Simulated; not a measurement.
# Nd4C2O6, PBE: a self-consistent calculation at fixed positions

Program: an electronic-structure code (development build), plane waves with its own PAW datasets. The cell is a known structure type with other elements put in, then strained and with its atoms displaced. It was generated, and needn't be a real material.

## Input

Lengths are in Å, energies in eV and positions fractional. Keys for the starting density, mixing and convergence are left out.

```yaml
crystal:
  lattice:
    - [4.717174, 2.772502, -0.000729]
    - [4.719334, -2.776176, -0.001284]
    - [1.260933, -0.001119, -6.271495]
  atoms:
    - { symbol: Nd, position: [0.982749, 0.0003, 0.999417] }
    - { symbol: Nd, position: [0.00115, 0.978528, 0.508731] }
    - { symbol: Nd, position: [0.660918, 0.675044, 0.247427] }
    - { symbol: Nd, position: [0.354195, 0.346241, 0.736461] }
    - { symbol: C, position: [0.627318, 0.667712, 0.761413] }
    - { symbol: C, position: [0.364642, 0.337358, 0.21679] }
    - { symbol: O, position: [0.373245, 0.803552, 0.719097] }
    - { symbol: O, position: [0.173728, 0.613887, 0.292558] }
    - { symbol: O, position: [0.604291, 0.183768, 0.286579] }
    - { symbol: O, position: [0.795308, 0.379529, 0.732933] }
    - { symbol: O, position: [0.795079, 0.760776, 0.81976] }
    - { symbol: O, position: [0.17835, 0.231428, 0.196082] }
kpoints:
  mp_grid: { grid: [4, 4, 3], shift: [0.0, 0.0, 0.0] }
magnetization:
  spin_polarized: false
scf:
  occupations: { method: fermi_dirac }
  lower_state_search: "off"
hamiltonian:
  pseudopotentials: { kind: paw }
  xc: pbe
basis:
  ecutwfc: 420
```

## Result

- Free energy: -33225.4130 eV per cell, -2768.7844 eV per atom (its zero depends on the PAW datasets)
- Energy extrapolated to zero smearing: -33224.4192 eV per cell
- Valence electrons: 100
- k-points at the start of the run: 26
- Spin: not polarised

Electrons near each atom are the smooth valence density's integral over a sphere (radii in Å: Nd 1.40, C 1.06, O 0.95). The spheres may overlap, only waves up to 11 Å⁻¹ are summed, and the values aren't ionic charges.

| Atom | Electrons |
|---|---|
| Nd 1 | 11.83 |
| Nd 2 | 11.87 |
| Nd 3 | 11.64 |
| Nd 4 | 11.67 |
| C 5 | 5.42 |
| C 6 | 5.15 |
| O 7 | 6.02 |
| O 8 | 5.79 |
| O 9 | 6.00 |
| O 10 | 5.84 |
| O 11 | 5.85 |
| O 12 | 5.78 |

Long-wave Fourier components of the smooth valence density, as its integral over the cell times exp(-iG·r), in electrons:

| h k l | d, Å | Re | Im |
|---|---|---|---|
| 0 0 1 | 6.271 | 0.06 | 0.65 |
| 0 1 0 | 4.760 | 3.66 | 2.07 |
| 1 0 0 | 4.757 | 4.34 | 1.57 |
| 1 1 0 | 4.625 | 7.79 | 3.20 |
| 1 1 1 | 4.132 | -1.63 | 2.62 |
| 0 1 1 | 3.992 | -0.36 | -1.74 |
| 1 0 1 | 3.990 | 1.05 | 1.16 |
| 0 1 -1 | 3.618 | 2.72 | 0.25 |
| 1 0 -1 | 3.618 | 3.10 | 3.85 |
| 1 1 -1 | 3.414 | -8.54 | -5.58 |
| 0 0 2 | 3.136 | -26.9 | -0.55 |
| 1 1 2 | 2.872 | 11.9 | 0.95 |
| 1 -1 0 | 2.774 | 20.6 | -0.13 |
| 0 1 2 | 2.750 | 15.6 | 0.46 |

This state isn't known to be the ground state.
